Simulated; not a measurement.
# Sb4La2, a composed functional: a self-consistent calculation at fixed positions

Program: an electronic-structure code (development build), plane waves with its own PAW datasets. The cell is a known structure type with other elements put in, at an estimated volume. It was generated, and needn't be a real material.

## Input

Lengths are in Å, energies in eV and positions fractional. Keys for the starting density, mixing and convergence are left out.

```yaml
crystal:
  lattice:
    - [4.7513, 0.0, 0.0]
    - [0.0, 4.283943, 0.0]
    - [-2.012267, 0.0, 8.70914]
  atoms:
    - { symbol: Sb, position: [0.0491, 0.25, 0.614] }
    - { symbol: Sb, position: [0.9509, 0.75, 0.386] }
    - { symbol: La, position: [0.4108, 0.25, 0.2901] }
    - { symbol: La, position: [0.5892, 0.75, 0.7099] }
    - { symbol: Sb, position: [0.8006, 0.25, 0.0156] }
    - { symbol: Sb, position: [0.1994, 0.75, 0.9844] }
kpoints:
  mp_grid: { grid: [4, 4, 2], shift: [0.0, 0.0, 0.5] }
magnetization:
  spin_polarized: false
scf:
  occupations: { method: cold, width: 0.2986 }
  lower_state_search: "off"
hamiltonian:
  pseudopotentials: { kind: paw }
  xc: { exchange: { slater: 0.88, b88: 0.12 }, correlation: vwn5 }
basis:
  ecutwfc: 420
```

## Result

- Free energy: -37676.4257 eV per cell, -6279.4043 eV per atom (its zero depends on the PAW datasets)
- Energy extrapolated to zero smearing: -37676.4289 eV per cell
- Valence electrons: 82
- k-points at the start of the run: 12
- Spin: not polarised

Electrons near each atom are the smooth valence density's integral over a sphere (radii in Å: Sb 1.40, La 1.40). The spheres may overlap, only waves up to 11 Å⁻¹ are summed, and the values aren't ionic charges.

| Atom | Electrons |
|---|---|
| Sb 1 | 13.21 |
| Sb 2 | 13.21 |
| La 3 | 8.22 |
| La 4 | 8.22 |
| Sb 5 | 13.14 |
| Sb 6 | 13.14 |

Long-wave Fourier components of the smooth valence density, as its integral over the cell times exp(-iG·r), in electrons:

| h k l | d, Å | Re | Im |
|---|---|---|---|
| 0 0 1 | 8.709 | 1.98 | 0.00 |
| 1 0 0 | 4.629 | 18.0 | 0.00 |
| 1 0 -1 | 4.532 | -6.47 | 0.00 |
| 0 0 2 | 4.355 | 14.0 | 0.00 |
| 0 1 1 | 3.844 | 0.93 | 0.00 |
| 0 1 -1 | 3.844 | -0.93 | 0.00 |
| 1 0 1 | 3.753 | -5.80 | 0.00 |
| 1 0 -2 | 3.602 | 16.3 | 0.00 |
| 1 1 0 | 3.144 | 7.44 | 0.00 |
| 1 -1 0 | 3.144 | -7.44 | 0.00 |
| 1 1 -1 | 3.113 | 4.89 | 0.00 |
| 1 -1 -1 | 3.113 | -4.89 | 0.00 |
| 0 1 2 | 3.054 | -17.5 | 0.00 |
| 0 1 -2 | 3.054 | 17.5 | 0.00 |

This state isn't known to be the ground state.
